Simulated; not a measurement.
# Au2SrPtSi, PBE0: a self-consistent calculation at fixed positions

Program: an electronic-structure code (development build), plane waves with its own PAW datasets. The cell is a crystal's, with a point defect. It was generated, and needn't be a real material.

## Input

Lengths are in Å, energies in eV and positions fractional. Keys for the starting density, mixing and convergence are left out.

```yaml
crystal:
  lattice:
    - [-0.028312, 4.512936, -0.059361]
    - [4.399317, -0.028312, 0.010601]
    - [2.173204, 2.311181, -5.113042]
  atoms:
    - { symbol: Au, position: [0.70075, 0.148257, 0.570931] }
    - { symbol: Au, position: [0.303945, 0.809692, 0.514819] }
    - { symbol: Sr, position: [0.966266, 0.927536, 0.050977] }
    - { symbol: Pt, position: [0.37243, 0.375623, 0.317106] }
    - { symbol: Si, position: [0.676991, 0.642655, 0.743571] }
kpoints:
  mp_grid: { grid: [3, 3, 2], shift: [0, 0, 0] }
magnetization:
  spin_polarized: false
scf:
  occupations: { method: fermi_dirac }
hamiltonian:
  pseudopotentials: { kind: paw }
  xc: pbe0
basis:
  ecutwfc: 420
```

## Result

The hybrid ran on the mesh above. Its free energy and density were then corrected to a 5×5×4 mesh, by adding the change that a PBE run showed between the two meshes.

- Free energy: -43003.2774 eV per cell, -8600.6555 eV per atom (its zero depends on the PAW datasets)
- Valence electrons: 70
- k-points at the start of the run: 10
- Spin: not polarised

Electrons near each atom are the smooth valence density's integral over a sphere (radii in Å: Au 1.40, Sr 1.40, Pt 1.40, Si 1.40). The spheres may overlap, only waves up to 11 Å⁻¹ are summed, and the values aren't ionic charges.

| Atom | Electrons |
|---|---|
| Au 1 | 18.39 |
| Au 2 | 18.40 |
| Sr 3 | 8.05 |
| Pt 4 | 17.37 |
| Si 5 | 3.90 |

Long-wave Fourier components of the smooth valence density, as its integral over the cell times exp(-iG·r), in electrons:

| h k l | d, Å | Re | Im |
|---|---|---|---|
| 0 0 1 | 5.087 | -29.5 | -5.12 |
| 1 0 1 | 4.165 | 3.46 | 9.97 |
| 1 0 0 | 4.084 | -13.5 | -6.53 |
| 0 1 0 | 4.045 | 8.56 | -3.42 |
| 0 1 1 | 4.031 | -9.38 | 13.5 |
| 1 -1 0 | 3.170 | -6.41 | 2.38 |
| 1 1 1 | 3.130 | -3.00 | -0.48 |
| 1 0 2 | 2.746 | 14.6 | -3.13 |
| 1 -1 1 | 2.717 | 17.8 | -18.7 |
| 0 1 -1 | 2.692 | 0.25 | -5.63 |
| 1 1 2 | 2.684 | 14.0 | -13.4 |
| 0 1 2 | 2.680 | 17.0 | -3.04 |
| 1 0 -1 | 2.677 | 22.8 | 1.51 |
| 1 -1 -1 | 2.664 | 20.3 | 10.9 |

This state isn't known to be the ground state.
